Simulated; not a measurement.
# Cr2O2Br2, r2SCAN0: a self-consistent calculation at fixed positions

Program: an electronic-structure code (development build), plane waves with its own PAW datasets. The cell matches entry 1534386 of the Crystallography Open Database, at 1.000 times its volume per atom.

## Input

Lengths are in Å, energies in eV and positions fractional. Keys for the starting density, mixing and convergence are left out.

```yaml
crystal:
  lattice:
    - [3.863081, 0.0, 0.0]
    - [0.0, 3.232068, 0.0]
    - [0.0, 0.0, 8.360175]
  atoms:
    - { symbol: Cr, position: [0.25, 0.25, 0.102] }
    - { symbol: Cr, position: [0.75, 0.75, 0.898] }
    - { symbol: O, position: [0.25, 0.75, 0.965] }
    - { symbol: O, position: [0.75, 0.25, 0.035] }
    - { symbol: Br, position: [0.25, 0.75, 0.32] }
    - { symbol: Br, position: [0.75, 0.25, 0.68] }
kpoints:
  mp_grid: { grid: [3, 4, 1], shift: [0, 0, 0] }
magnetization:
  spin_polarized: false
scf:
  occupations: { method: fermi_dirac }
hamiltonian:
  pseudopotentials: { kind: paw }
  xc: r2scan0
basis:
  ecutwfc: 500
```

## Result

The hybrid ran on the mesh above. Its free energy and density were then corrected to a 5×6×2 mesh, by adding the change that an r2SCAN run showed between the two meshes.

- Free energy: -13481.8581 eV per cell, -2246.9764 eV per atom (its zero depends on the PAW datasets)
- Valence electrons: 54
- k-points at the start of the run: 6
- Spin: not polarised

Electrons near each atom are the smooth valence density's integral over a sphere (radii in Å: Cr 1.40, O 0.95, Br 1.40). The spheres may overlap, only waves up to 11 Å⁻¹ are summed, and the values aren't ionic charges.

| Atom | Electrons |
|---|---|
| Cr 1 | 13.79 |
| Cr 2 | 13.79 |
| O 3 | 5.81 |
| O 4 | 5.81 |
| Br 5 | 6.21 |
| Br 6 | 6.21 |

Long-wave Fourier components of the smooth valence density, as its integral over the cell times exp(-iG·r), in electrons:

| h k l | d, Å | Re | Im |
|---|---|---|---|
| 0 0 1 | 8.360 | 26.9 | 0.00 |
| 0 0 2 | 4.180 | 9.98 | 0.00 |
| 1 0 1 | 3.507 | -16.5 | 0.00 |
| 1 0 -1 | 3.507 | 16.5 | 0.00 |
| 0 1 1 | 3.015 | -7.67 | 0.00 |
| 0 1 -1 | 3.015 | 7.67 | 0.00 |
| 1 0 2 | 2.837 | -9.63 | 0.00 |
| 1 0 -2 | 2.837 | 9.63 | 0.00 |
| 0 0 3 | 2.787 | 5.43 | 0.00 |
| 0 1 2 | 2.557 | -22.2 | 0.00 |
| 0 1 -2 | 2.557 | 22.2 | 0.00 |
| 1 1 0 | 2.479 | -4.62 | 0.00 |
| 1 -1 0 | 2.479 | 4.62 | 0.00 |
| 1 1 1 | 2.377 | -6.48 | 0.00 |

This state isn't known to be the ground state.
